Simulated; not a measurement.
# As3Ga, r2SCAN: a self-consistent calculation at fixed positions

Program: an electronic-structure code (development build), plane waves with its own PAW datasets. The cell is a known structure type with other elements put in, at an estimated volume. It was generated, and needn't be a real material.

## Input

Lengths are in Å, energies in eV and positions fractional. Keys for the starting density, mixing and convergence are left out.

```yaml
crystal:
  lattice:
    - [4.406115, 0.0, 0.0]
    - [0.0, 4.406115, 0.0]
    - [0.0, 0.0, 4.406115]
  atoms:
    - { symbol: As, position: [0.0, 0.5, 0.5] }
    - { symbol: As, position: [0.5, 0.0, 0.5] }
    - { symbol: As, position: [0.5, 0.5, 0.0] }
    - { symbol: Ga, position: [0.0, 0.0, 0.0] }
kpoints:
  mp_grid: { grid: [4, 4, 4], shift: [0.5, 0.5, 0.5] }
magnetization:
  spin_polarized: false
scf:
  occupations: { method: gaussian, width: 0.0133 }
  lower_state_search: "off"
hamiltonian:
  pseudopotentials: { kind: paw }
  xc: r2scan
basis:
  ecutwfc: 500
```

## Result

- Free energy: -18381.6738 eV per cell, -4595.4185 eV per atom (its zero depends on the PAW datasets)
- Energy extrapolated to zero smearing: -18381.6725 eV per cell
- Valence electrons: 58
- k-points at the start of the run: 4
- Spin: not polarised

Electrons near each atom are the smooth valence density's integral over a sphere (radii in Å: As 1.40, Ga 1.40). The spheres may overlap, only waves up to 11 Å⁻¹ are summed, and the values aren't ionic charges.

| Atom | Electrons |
|---|---|
| As 1 | 13.77 |
| As 2 | 13.77 |
| As 3 | 13.77 |
| Ga 4 | 11.76 |

Long-wave Fourier components of the smooth valence density, as its integral over the cell times exp(-iG·r), in electrons:

| h k l | d, Å | Re | Im |
|---|---|---|---|
| 0 0 1 | 4.406 | -1.44 | 0.00 |
| 0 1 0 | 4.406 | -1.44 | 0.00 |
| 1 0 0 | 4.406 | -1.44 | 0.00 |
| 0 1 1 | 3.116 | -1.02 | 0.00 |
| 0 1 -1 | 3.116 | -1.02 | 0.00 |
| 1 0 1 | 3.116 | -1.02 | 0.00 |
| 1 0 -1 | 3.116 | -1.02 | 0.00 |
| 1 1 0 | 3.116 | -1.02 | 0.00 |
| 1 -1 0 | 3.116 | -1.02 | 0.00 |
| 1 1 1 | 2.544 | 34.8 | 0.00 |
| 1 1 -1 | 2.544 | 34.8 | 0.00 |
| 1 -1 1 | 2.544 | 34.8 | 0.00 |
| 1 -1 -1 | 2.544 | 34.8 | 0.00 |
| 0 0 2 | 2.203 | 30.9 | 0.00 |

This state isn't known to be the ground state.
